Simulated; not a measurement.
# Si2Pd2Th, r2SCAN: a self-consistent calculation at fixed positions

Program: an electronic-structure code (development build), plane waves with its own PAW datasets. The cell is a known structure type with other elements put in, then strained and with its atoms displaced. It was generated, and needn't be a real material.

## Input

Lengths are in Å, energies in eV and positions fractional. Keys for the starting density, mixing and convergence are left out.

```yaml
crystal:
  lattice:
    - [-0.063514, 4.395586, -0.07404]
    - [4.316975, -0.063514, 0.065315]
    - [2.051637, 2.251162, -4.840952]
  atoms:
    - { symbol: Si, position: [0.360433, 0.402402, 0.226439] }
    - { symbol: Si, position: [0.604428, 0.590033, 0.712566] }
    - { symbol: Pd, position: [0.795428, 0.249157, 0.477823] }
    - { symbol: Pd, position: [0.251682, 0.691717, 0.552519] }
    - { symbol: Th, position: [0.9895, 0.035746, 0.971198] }
kpoints:
  mp_grid: { grid: [5, 5, 4], shift: [0.0, 0.5, 0.5] }
magnetization:
  spin_polarized: false
scf:
  occupations: { method: fermi_dirac, width: 0.1116 }
  lower_state_search: "off"
hamiltonian:
  pseudopotentials: { kind: paw }
  xc: r2scan
basis:
  ecutwfc: 500
```

## Result

- Free energy: -28497.4270 eV per cell, -5699.4854 eV per atom (its zero depends on the PAW datasets)
- Energy extrapolated to zero smearing: -28497.3797 eV per cell
- Valence electrons: 56
- k-points at the start of the run: 50
- Spin: not polarised

Electrons near each atom are the smooth valence density's integral over a sphere (radii in Å: Si 1.40, Pd 1.40, Th 1.40). The spheres may overlap, only waves up to 11 Å⁻¹ are summed, and the values aren't ionic charges.

| Atom | Electrons |
|---|---|
| Si 1 | 3.58 |
| Si 2 | 4.12 |
| Pd 3 | 17.68 |
| Pd 4 | 17.76 |
| Th 5 | 8.48 |

Long-wave Fourier components of the smooth valence density, as its integral over the cell times exp(-iG·r), in electrons:

| h k l | d, Å | Re | Im |
|---|---|---|---|
| 0 0 1 | 4.833 | -22.1 | 4.12 |
| 1 0 1 | 4.051 | 6.05 | 0.05 |
| 0 1 0 | 3.984 | -2.41 | -2.40 |
| 1 0 0 | 3.949 | 6.89 | -0.49 |
| 0 1 1 | 3.896 | 2.37 | -0.83 |
| 1 -1 0 | 3.122 | -16.5 | 9.34 |
| 1 1 1 | 3.035 | -17.7 | 2.21 |
| 1 -1 1 | 2.679 | 21.2 | -7.16 |
| 1 0 2 | 2.641 | -3.01 | 3.98 |
| 0 1 -1 | 2.619 | 11.3 | 1.15 |
| 1 1 2 | 2.573 | 22.0 | -2.81 |
| 1 -1 -1 | 2.570 | 21.7 | -4.46 |
| 1 1 0 | 2.568 | 22.0 | 0.29 |
| 1 0 -1 | 2.557 | -4.03 | 0.03 |

This state isn't known to be the ground state.
